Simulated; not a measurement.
# LiI12Si4, r2SCAN: a self-consistent calculation at fixed positions

Program: an electronic-structure code (development build), plane waves with its own PAW datasets. The system is an isolated atom, molecule or cluster in a periodic box.

## Input

Lengths are in Å, energies in eV and positions fractional. Keys for the starting density, mixing and convergence are left out.

```yaml
crystal:
  lattice:
    - [12.537484, 0.0, 0.0]
    - [0.0, 12.537484, 0.0]
    - [0.0, 0.0, 12.537484]
  atoms:
    - { symbol: Li, position: [0.5, 0.5, 0.5] }
    - { symbol: I, position: [0.504077461, 0.296126962, 0.296126962] }
    - { symbol: I, position: [0.296126962, 0.504077461, 0.296126962] }
    - { symbol: I, position: [0.296126962, 0.296126962, 0.504077461] }
    - { symbol: I, position: [0.495922539, 0.703873038, 0.296126962] }
    - { symbol: I, position: [0.703873038, 0.495922539, 0.296126962] }
    - { symbol: I, position: [0.703873038, 0.703873038, 0.504077461] }
    - { symbol: I, position: [0.495922539, 0.296126962, 0.703873038] }
    - { symbol: I, position: [0.703873038, 0.504077461, 0.703873038] }
    - { symbol: I, position: [0.703873038, 0.296126962, 0.495922539] }
    - { symbol: Si, position: [0.703873038, 0.296126962, 0.296126962] }
    - { symbol: I, position: [0.296126962, 0.495922539, 0.703873038] }
    - { symbol: I, position: [0.504077461, 0.703873038, 0.703873038] }
    - { symbol: I, position: [0.296126962, 0.703873038, 0.495922539] }
    - { symbol: Si, position: [0.296126962, 0.703873038, 0.296126962] }
    - { symbol: Si, position: [0.296126962, 0.296126962, 0.703873038] }
    - { symbol: Si, position: [0.703873038, 0.703873038, 0.703873038] }
kpoints:
  mp_grid: { grid: [1, 1, 1], shift: [0.0, 0.0, 0.0] }
magnetization:
  spin_polarized: true
scf:
  occupations: { method: fermi_dirac }
hamiltonian:
  pseudopotentials: { kind: paw }
  xc: r2scan
basis:
  ecutwfc: 500
```

## Result

- Free energy: -93096.4693 eV per cell, -5476.2629 eV per atom (its zero depends on the PAW datasets)
- Energy extrapolated to zero smearing: -93096.3296 eV per cell
- Valence electrons: 223
- k-points at the start of the run: 1
- Spin: collinear

Electrons near each atom are the smooth valence density's integral over a sphere (radii in Å: Li 1.40, I 1.40, Si 1.40). The spheres may overlap, only waves up to 11 Å⁻¹ are summed, and the values aren't ionic charges. The spin moments are the program's own, from other spheres that don't overlap.

| Atom | Electrons | Spin moment, μB |
|---|---|---|
| Li 1 | 2.10 | 0.01 |
| I 2 | 15.13 | 0.06 |
| I 3 | 15.13 | 0.06 |
| I 4 | 15.13 | 0.06 |
| I 5 | 15.13 | 0.06 |
| I 6 | 15.13 | 0.06 |
| I 7 | 15.13 | 0.06 |
| I 8 | 15.13 | 0.06 |
| I 9 | 15.13 | 0.06 |
| I 10 | 15.13 | 0.06 |
| Si 11 | 3.14 | 0.14 |
| I 12 | 15.13 | 0.06 |
| I 13 | 15.13 | 0.06 |
| I 14 | 15.13 | 0.06 |
| Si 15 | 3.14 | 0.14 |
| Si 16 | 3.14 | 0.14 |
| Si 17 | 3.14 | 0.14 |

Long-wave Fourier components of the smooth valence density, as its integral over the cell times exp(-iG·r), in electrons:

| h k l | d, Å | Re | Im |
|---|---|---|---|
| 0 0 1 | 12.537 | -110 | 0.00 |
| 0 1 0 | 12.537 | -110 | 0.00 |
| 1 0 0 | 12.537 | -110 | 0.00 |
| 0 1 1 | 8.865 | 45.0 | 0.00 |
| 0 1 -1 | 8.865 | 45.0 | 0.00 |
| 1 0 1 | 8.865 | 45.0 | 0.00 |
| 1 0 -1 | 8.865 | 45.0 | 0.00 |
| 1 1 0 | 8.865 | 45.0 | 0.00 |
| 1 -1 0 | 8.865 | 45.0 | 0.00 |
| 1 1 1 | 7.239 | -17.6 | -15.1 |
| 1 1 -1 | 7.239 | -17.6 | 15.1 |
| 1 -1 1 | 7.239 | -17.6 | 15.1 |
| 1 -1 -1 | 7.239 | -17.6 | -15.1 |
| 0 0 2 | 6.269 | -46.8 | 0.00 |

This state isn't known to be the ground state.
